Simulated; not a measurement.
# BaGd2NiO5, a composed functional: a self-consistent calculation at fixed positions

Program: an electronic-structure code (development build), plane waves with its own PAW datasets. The cell is strained, with displaced atoms. It was generated, and needn't be a real material.

## Input

Lengths are in Å, energies in eV and positions fractional. Keys for the starting density, mixing and convergence are left out.

```yaml
crystal:
  lattice:
    - [0.093865, 5.737924, 0.003915]
    - [3.738121, 0.060977, -0.048086]
    - [1.988898, 2.895595, -5.940443]
  atoms:
    - { symbol: Ba, position: [0.000735, 0.976073, 0.993304] }
    - { symbol: Gd, position: [0.712303, 0.20596, 0.60281] }
    - { symbol: Gd, position: [0.287352, 0.786999, 0.417909] }
    - { symbol: Ni, position: [0.490418, 0.504122, 0.007323] }
    - { symbol: O, position: [0.114363, 0.359189, 0.295743] }
    - { symbol: O, position: [0.598945, 0.356361, 0.286742] }
    - { symbol: O, position: [0.887341, 0.664785, 0.709045] }
    - { symbol: O, position: [0.413892, 0.581327, 0.722772] }
    - { symbol: O, position: [0.509903, 0.982303, 0.998087] }
kpoints:
  mp_grid: { grid: [4, 5, 3], shift: [0.0, 0.5, 0.5] }
magnetization:
  spin_polarized: false
scf:
  occupations: { method: gaussian, width: 0.2228 }
  lower_state_search: "off"
hamiltonian:
  pseudopotentials: { kind: paw }
  xc: { exchange: slater, correlation: pbe }
basis:
  ecutwfc: 420
```

## Result

- Free energy: -32299.0118 eV per cell, -3588.7791 eV per atom (its zero depends on the PAW datasets)
- Energy extrapolated to zero smearing: -32298.3142 eV per cell
- Valence electrons: 94
- k-points at the start of the run: 31
- Spin: not polarised

Electrons near each atom are the smooth valence density's integral over a sphere (radii in Å: Ba 1.40, Gd 1.40, Ni 1.38, O 0.95). The spheres may overlap, only waves up to 11 Å⁻¹ are summed, and the values aren't ionic charges.

| Atom | Electrons |
|---|---|
| Ba 1 | 7.35 |
| Gd 2 | 16.02 |
| Gd 3 | 15.94 |
| Ni 4 | 18.18 |
| O 5 | 5.54 |
| O 6 | 5.51 |
| O 7 | 5.57 |
| O 8 | 5.55 |
| O 9 | 5.67 |

Long-wave Fourier components of the smooth valence density, as its integral over the cell times exp(-iG·r), in electrons:

| h k l | d, Å | Re | Im |
|---|---|---|---|
| 0 0 1 | 5.917 | -1.27 | 1.36 |
| 1 0 0 | 5.165 | -22.6 | -0.32 |
| 1 0 1 | 5.157 | -26.2 | 0.57 |
| 0 1 1 | 3.588 | -8.41 | 1.98 |
| 0 1 0 | 3.537 | -12.1 | 0.68 |
| 1 0 -1 | 3.253 | 2.21 | -0.17 |
| 1 0 2 | 3.247 | 5.37 | -1.81 |
| 1 1 1 | 3.178 | -9.54 | 1.07 |
| 1 -1 0 | 3.084 | -5.49 | 1.33 |
| 0 0 2 | 2.958 | 13.6 | -1.19 |
| 2 0 1 | 2.868 | 23.5 | 0.49 |
| 1 1 2 | 2.824 | 27.3 | -3.75 |
| 1 1 0 | 2.776 | 29.1 | 3.05 |
| 1 -1 -1 | 2.760 | 27.0 | 0.41 |

This state isn't known to be the ground state.
